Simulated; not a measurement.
# RbGdO2, r2SCAN0: a self-consistent calculation at fixed positions

Program: an electronic-structure code (development build), plane waves with its own PAW datasets. The cell is a known structure type with other elements put in, at an estimated volume. It was generated, and needn't be a real material.

## Input

Lengths are in Å, energies in eV and positions fractional. Keys for the starting density, mixing and convergence are left out.

```yaml
crystal:
  lattice:
    - [3.45510392, 0.0, 0.0]
    - [-1.72755196, 2.99221082, 0.0]
    - [0.0, -1.99480455, 6.48678491]
  atoms:
    - { symbol: Rb, position: [0.0, 0.0, 0.0] }
    - { symbol: Gd, position: [0.5, 0.0, 0.5], spin: 7.0 }
    - { symbol: O, position: [0.223, 0.446, 0.669] }
    - { symbol: O, position: [0.777, 0.554, 0.331] }
kpoints:
  mp_grid: { grid: [4, 4, 2], shift: [0, 0, 0] }
magnetization:
  spin_polarized: true
scf:
  occupations: { method: fermi_dirac }
hamiltonian:
  pseudopotentials: { kind: paw }
  xc: r2scan0
basis:
  ecutwfc: 500
```

## Result

The hybrid ran on the mesh above. Its free energy and density were then corrected to a 6×6×3 mesh, by adding the change that an r2SCAN run showed between the two meshes.

- Free energy: -13764.3623 eV per cell, -3441.0906 eV per atom (its zero depends on the PAW datasets)
- Valence electrons: 39
- k-points at the start of the run: 14
- Spin: collinear
- Total spin moment of the cell: about 7.0 μB

Electrons near each atom are the smooth valence density's integral over a sphere (radii in Å: Rb 1.40, Gd 1.40, O 0.95). The spheres may overlap, only waves up to 11 Å⁻¹ are summed, and the values aren't ionic charges. The spin moments are the program's own, from other spheres that don't overlap.

| Atom | Electrons | Spin moment, μB |
|---|---|---|
| Rb 1 | 7.51 | 0.00 |
| Gd 2 | 15.92 | 6.88 |
| O 3 | 5.77 | -0.03 |
| O 4 | 5.77 | -0.03 |

Long-wave Fourier components of the smooth valence density, as its integral over the cell times exp(-iG·r), in electrons:

| h k l | d, Å | Re | Im |
|---|---|---|---|
| 0 0 1 | 6.487 | -13.9 | 0.00 |
| 0 0 2 | 3.243 | 10.5 | 0.00 |
| 0 1 -1 | 2.958 | -4.63 | 0.00 |
| 1 0 0 | 2.958 | -4.63 | 0.00 |
| 1 -1 0 | 2.958 | -4.63 | 0.00 |
| 0 1 0 | 2.860 | 5.44 | 0.00 |
| 1 0 -1 | 2.860 | 5.44 | 0.00 |
| 1 -1 1 | 2.860 | 5.44 | 0.00 |
| 1 0 1 | 2.549 | 18.6 | 0.00 |
| 1 -1 -1 | 2.549 | 18.6 | 0.00 |
| 0 1 -2 | 2.549 | 18.6 | 0.00 |
| 0 1 1 | 2.372 | 0.20 | 0.00 |
| 1 -1 2 | 2.372 | 0.20 | 0.00 |
| 1 0 -2 | 2.372 | 0.20 | 0.00 |

This state isn't known to be the ground state.
